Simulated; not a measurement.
# Al3B2Ho2, a composed functional: a self-consistent calculation at fixed positions

Program: an electronic-structure code (development build), plane waves with its own PAW datasets. The cell is a known structure type with other elements put in, at an estimated volume. It was generated, and needn't be a real material.

## Input

Lengths are in Å, energies in eV and positions fractional. Keys for the starting density, mixing and convergence are left out.

```yaml
crystal:
  lattice:
    - [0.0, 3.838838, 0.0]
    - [4.824186, -1.919419, 0.0]
    - [1.177444, 0.0, -6.164192]
  atoms:
    - { symbol: Al, position: [0.3058, 0.6116, 0.8655] }
    - { symbol: Al, position: [0.6942, 0.3884, 0.1345] }
    - { symbol: B, position: [0.0933, 0.1866, 0.3609] }
    - { symbol: B, position: [0.9067, 0.8134, 0.6391] }
    - { symbol: Al, position: [0.0, 0.0, 0.0] }
    - { symbol: Ho, position: [0.6195, 0.239, 0.6774] }
    - { symbol: Ho, position: [0.3805, 0.761, 0.3226] }
kpoints:
  mp_grid: { grid: [5, 4, 3], shift: [0.5, 0.0, 0.0] }
magnetization:
  spin_polarized: false
scf:
  occupations: { method: fermi_dirac, width: 0.0216 }
  lower_state_search: "off"
hamiltonian:
  pseudopotentials: { kind: paw }
  xc:
    exchange: { pbe: { weight: 1.0, kappa: 0.815, mu: 0.2348 } }
    correlation: pbe
basis:
  ecutwfc: 420
```

## Result

- Free energy: -24604.9149 eV per cell, -3514.9878 eV per atom (its zero depends on the PAW datasets)
- Energy extrapolated to zero smearing: -24604.8576 eV per cell
- Valence electrons: 57
- k-points at the start of the run: 31
- Spin: not polarised

Electrons near each atom are the smooth valence density's integral over a sphere (radii in Å: Al 1.40, B 1.15, Ho 1.40). The spheres may overlap, only waves up to 11 Å⁻¹ are summed, and the values aren't ionic charges.

| Atom | Electrons |
|---|---|
| Al 1 | 2.23 |
| Al 2 | 2.23 |
| B 3 | 2.50 |
| B 4 | 2.50 |
| Al 5 | 2.21 |
| Ho 6 | 19.09 |
| Ho 7 | 19.09 |

Long-wave Fourier components of the smooth valence density, as its integral over the cell times exp(-iG·r), in electrons:

| h k l | d, Å | Re | Im |
|---|---|---|---|
| 0 0 1 | 6.164 | -14.7 | 0.00 |
| 0 1 0 | 4.739 | 3.26 | 0.00 |
| 0 1 1 | 4.152 | 23.1 | 0.00 |
| 1 0 0 | 3.558 | -18.9 | 0.00 |
| 1 -1 0 | 3.558 | -18.9 | 0.00 |
| 0 1 -1 | 3.457 | -25.2 | 0.00 |
| 1 0 1 | 3.180 | -9.89 | 0.00 |
| 1 -1 -1 | 3.180 | -9.89 | 0.00 |
| 0 0 2 | 3.082 | -17.1 | 0.00 |
| 1 0 -1 | 2.992 | 24.5 | 0.00 |
| 1 -1 1 | 2.992 | 24.5 | 0.00 |
| 0 1 2 | 2.838 | -19.5 | 0.00 |
| 1 1 0 | 2.439 | 14.4 | 0.00 |
| 1 -2 0 | 2.439 | 14.4 | 0.00 |

This state isn't known to be the ground state.
